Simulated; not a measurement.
# Au4Ba2P8, PBE: a self-consistent calculation at fixed positions

Program: an electronic-structure code (development build), plane waves with its own PAW datasets. The cell matches entry 4335202 of the Crystallography Open Database, at 0.975 times its volume per atom.

## Input

Lengths are in Å, energies in eV and positions fractional. Keys for the starting density, mixing and convergence are left out.

```yaml
crystal:
  lattice:
    - [-3.23126, 4.39637, 0.0]
    - [3.23126, 0.0, 10.830529]
    - [3.23126, 4.39637, 0.0]
  atoms:
    - { symbol: Au, position: [0.28814, 0.57628, 0.96186] }
    - { symbol: Au, position: [0.96186, 0.92372, 0.28814] }
    - { symbol: Au, position: [0.71186, 0.42372, 0.03814] }
    - { symbol: Au, position: [0.03814, 0.07628, 0.71186] }
    - { symbol: Ba, position: [0.125, 0.25, 0.125] }
    - { symbol: Ba, position: [0.875, 0.75, 0.875] }
    - { symbol: P, position: [0.11932, 0.59446, 0.39906] }
    - { symbol: P, position: [0.47514, 0.59446, 0.50648] }
    - { symbol: P, position: [0.50648, 0.90554, 0.47514] }
    - { symbol: P, position: [0.39906, 0.90554, 0.11932] }
    - { symbol: P, position: [0.88068, 0.40554, 0.60094] }
    - { symbol: P, position: [0.52486, 0.40554, 0.49352] }
    - { symbol: P, position: [0.49352, 0.09446, 0.52486] }
    - { symbol: P, position: [0.60094, 0.09446, 0.88068] }
kpoints:
  mp_grid: { grid: [4, 2, 4], shift: [0.5, 0.5, 0.5] }
magnetization:
  spin_polarized: false
scf:
  occupations: { method: fermi_dirac }
  lower_state_search: "off"
hamiltonian:
  pseudopotentials: { kind: paw }
  xc: pbe
basis:
  ecutwfc: 420
```

## Result

- Free energy: -70548.7560 eV per cell, -5039.1969 eV per atom (its zero depends on the PAW datasets)
- Energy extrapolated to zero smearing: -70548.7494 eV per cell
- Valence electrons: 136
- k-points at the start of the run: 10
- Spin: not polarised

Electrons near each atom are the smooth valence density's integral over a sphere (radii in Å: Au 1.40, Ba 1.40, P 1.39). The spheres may overlap, only waves up to 11 Å⁻¹ are summed, and the values aren't ionic charges.

| Atom | Electrons |
|---|---|
| Au 1 | 18.02 |
| Au 2 | 18.02 |
| Au 3 | 18.02 |
| Au 4 | 18.02 |
| Ba 5 | 7.34 |
| Ba 6 | 7.34 |
| P 7 | 4.86 |
| P 8 | 4.85 |
| P 9 | 4.85 |
| P 10 | 4.86 |
| P 11 | 4.86 |
| P 12 | 4.85 |
| P 13 | 4.85 |
| P 14 | 4.86 |

Long-wave Fourier components of the smooth valence density, as its integral over the cell times exp(-iG·r), in electrons:

| h k l | d, Å | Re | Im |
|---|---|---|---|
| 0 2 0 | 5.415 | 34.4 | 0.00 |
| 0 0 1 | 5.063 | 17.9 | 0.00 |
| 0 1 1 | 5.063 | -17.9 | 0.00 |
| 1 0 0 | 5.063 | 17.9 | 0.00 |
| 1 -1 0 | 5.063 | 17.9 | 0.00 |
| 0 1 -1 | 4.223 | -30.7 | 0.00 |
| 0 2 1 | 4.223 | 30.7 | 0.00 |
| 1 1 0 | 4.223 | 30.7 | 0.00 |
| 1 -2 0 | 4.223 | 30.7 | 0.00 |
| 1 1 1 | 4.074 | 14.7 | 0.00 |
| 1 -1 1 | 4.074 | -14.7 | 0.00 |
| 0 2 -1 | 3.330 | -24.5 | 0.00 |
| 0 3 1 | 3.330 | 24.5 | 0.00 |
| 1 2 0 | 3.330 | -24.5 | 0.00 |

This state isn't known to be the ground state.
